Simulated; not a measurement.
# OSC3F3H5, r2SCAN: a self-consistent calculation at fixed positions

Program: an electronic-structure code (development build), plane waves with its own PAW datasets. The system is an isolated atom, molecule or cluster in a periodic box.

## Input

Lengths are in Å, energies in eV and positions fractional. Keys for the starting density, mixing and convergence are left out.

```yaml
crystal:
  lattice:
    - [15.786335, 0.0, 0.0]
    - [0.0, 14.005787, 0.0]
    - [0.0, 0.0, 15.040559]
  atoms:
    - { symbol: O, position: [0.585889285, 0.564162364, 0.617821573] }
    - { symbol: S, position: [0.545785208, 0.449798598, 0.597332102] }
    - { symbol: C, position: [0.436683311, 0.474149573, 0.588788264] }
    - { symbol: C, position: [0.412888088, 0.461643996, 0.482655678] }
    - { symbol: C, position: [0.448276534, 0.538714266, 0.429629793] }
    - { symbol: F, position: [0.653567893, 0.569861981, 0.558784427] }
    - { symbol: H, position: [0.427375095, 0.547297869, 0.596958671] }
    - { symbol: F, position: [0.391496548, 0.418806849, 0.636390292] }
    - { symbol: H, position: [0.346432107, 0.456884466, 0.483311479] }
    - { symbol: H, position: [0.434882183, 0.39047383, 0.463084867] }
    - { symbol: F, position: [0.523586417, 0.518374841, 0.408478018] }
    - { symbol: H, position: [0.448560215, 0.60952617, 0.458853461] }
    - { symbol: H, position: [0.41142401, 0.541580643, 0.363609708] }
kpoints:
  mp_grid: { grid: [1, 1, 1], shift: [0.0, 0.0, 0.0] }
magnetization:
  spin_polarized: false
scf:
  occupations: { method: fermi_dirac, width: 0.0167 }
  lower_state_search: "off"
hamiltonian:
  pseudopotentials: { kind: paw }
  xc: r2scan
basis:
  ecutwfc: 500
```

## Result

- Free energy: -4730.8320 eV per cell, -363.9102 eV per atom (its zero depends on the PAW datasets)
- Energy extrapolated to zero smearing: -4730.8320 eV per cell
- Valence electrons: 50
- k-points at the start of the run: 1
- Spin: not polarised

Electrons near each atom are the smooth valence density's integral over a sphere (radii in Å: O 0.95, S 1.32, C 1.06, F 0.96, H 0.66). The spheres may overlap, only waves up to 11 Å⁻¹ are summed, and the values aren't ionic charges.

| Atom | Electrons |
|---|---|
| O 1 | 5.71 |
| S 2 | 5.77 |
| C 3 | 5.20 |
| C 4 | 4.72 |
| C 5 | 5.42 |
| F 6 | 6.75 |
| H 7 | 0.95 |
| F 8 | 6.96 |
| H 9 | 0.93 |
| H 10 | 0.87 |
| F 11 | 7.00 |
| H 12 | 0.91 |
| H 13 | 0.83 |

Long-wave Fourier components of the smooth valence density, as its integral over the cell times exp(-iG·r), in electrons:

| h k l | d, Å | Re | Im |
|---|---|---|---|
| 1 0 0 | 15.786 | -41.6 | -0.03 |
| 0 0 1 | 15.041 | -40.9 | 10.5 |
| 0 1 0 | 14.006 | -45.8 | 0.53 |
| 1 0 1 | 10.889 | 32.4 | -8.02 |
| 1 0 -1 | 10.889 | 35.4 | 7.09 |
| 1 1 0 | 10.477 | 32.4 | 0.02 |
| 1 -1 0 | 10.477 | 44.0 | -0.01 |
| 0 1 1 | 10.250 | 39.5 | -10.1 |
| 0 1 -1 | 10.250 | 35.5 | 8.06 |
| 1 1 1 | 8.597 | -27.2 | 4.10 |
| 1 1 -1 | 8.597 | -26.0 | -2.57 |
| 1 -1 1 | 8.597 | -32.4 | 9.57 |
| 1 -1 -1 | 8.597 | -39.3 | -9.53 |
| 2 0 0 | 7.893 | 21.7 | 1.99 |

This state isn't known to be the ground state.
